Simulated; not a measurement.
# Mg10Si5, r2SCAN: a self-consistent calculation at fixed positions

Program: an electronic-structure code (development build), plane waves with its own PAW datasets. The cell is a slab in vacuum. It was generated, and needn't be a real material.

## Input

Lengths are in Å, energies in eV and positions fractional. Keys for the starting density, mixing and convergence are left out.

```yaml
crystal:
  lattice:
    - [4.435279, 0.0, 0.0]
    - [-0.001637, 6.271492, 0.0]
    - [0.0, 0.0, 18.487724]
  atoms:
    - { symbol: Mg, position: [0.734767, 0.50051, 0.057324] }
    - { symbol: Mg, position: [0.244517, 0.00419, 0.181028] }
    - { symbol: Mg, position: [0.758786, 0.513624, 0.300105] }
    - { symbol: Mg, position: [0.271303, 0.008871, 0.418872] }
    - { symbol: Mg, position: [0.759091, 0.486063, 0.536824] }
    - { symbol: Mg, position: [0.731768, 0.98312, 0.059105] }
    - { symbol: Mg, position: [0.263991, 0.493936, 0.183149] }
    - { symbol: Mg, position: [0.746948, 0.992152, 0.291333] }
    - { symbol: Mg, position: [0.252843, 0.494612, 0.424506] }
    - { symbol: Mg, position: [0.744269, 0.99109, 0.542727] }
    - { symbol: Si, position: [0.24887, 0.259535, 0.059332] }
    - { symbol: Si, position: [0.768439, 0.7762, 0.183365] }
    - { symbol: Si, position: [0.267171, 0.257663, 0.300992] }
    - { symbol: Si, position: [0.715064, 0.727287, 0.42114] }
    - { symbol: Si, position: [0.26968, 0.255347, 0.537095] }
kpoints:
  mp_grid: { grid: [4, 3, 1], shift: [0.0, 0.5, 0.0] }
magnetization:
  spin_polarized: false
scf:
  occupations: { method: fermi_dirac }
  lower_state_search: "off"
hamiltonian:
  pseudopotentials: { kind: paw }
  xc: r2scan
basis:
  ecutwfc: 500
```

## Result

- Free energy: -22457.9247 eV per cell, -1497.1950 eV per atom (its zero depends on the PAW datasets)
- Energy extrapolated to zero smearing: -22457.8786 eV per cell
- Valence electrons: 120
- k-points at the start of the run: 7
- Spin: not polarised

Electrons near each atom are the smooth valence density's integral over a sphere (radii in Å: Mg 1.40, Si 1.40). The spheres may overlap, only waves up to 11 Å⁻¹ are summed, and the values aren't ionic charges.

| Atom | Electrons |
|---|---|
| Mg 1 | 8.85 |
| Mg 2 | 9.04 |
| Mg 3 | 9.00 |
| Mg 4 | 8.97 |
| Mg 5 | 8.94 |
| Mg 6 | 8.84 |
| Mg 7 | 8.97 |
| Mg 8 | 9.04 |
| Mg 9 | 9.09 |
| Mg 10 | 8.82 |
| Si 11 | 3.20 |
| Si 12 | 3.46 |
| Si 13 | 3.41 |
| Si 14 | 3.41 |
| Si 15 | 3.30 |

Long-wave Fourier components of the smooth valence density, as its integral over the cell times exp(-iG·r), in electrons:

| h k l | d, Å | Re | Im |
|---|---|---|---|
| 0 0 1 | 18.488 | -18.7 | -58.0 |
| 0 0 2 | 9.244 | 15.3 | -11.5 |
| 0 1 0 | 6.271 | -0.43 | -3.08 |
| 0 0 3 | 6.163 | -12.1 | -6.04 |
| 0 1 1 | 5.939 | 2.87 | 0.72 |
| 0 1 -1 | 5.939 | -0.27 | 1.17 |
| 0 1 2 | 5.190 | -3.71 | -5.22 |
| 0 1 -2 | 5.190 | -0.27 | -1.43 |
| 0 0 4 | 4.622 | 9.98 | -15.7 |
| 1 0 0 | 4.435 | -3.78 | 13.4 |
| 0 1 3 | 4.396 | 1.90 | 0.07 |
| 0 1 -3 | 4.396 | -2.37 | -3.41 |
| 1 0 1 | 4.313 | -4.23 | 3.60 |
| 1 0 -1 | 4.313 | 4.28 | 0.53 |

This state isn't known to be the ground state.
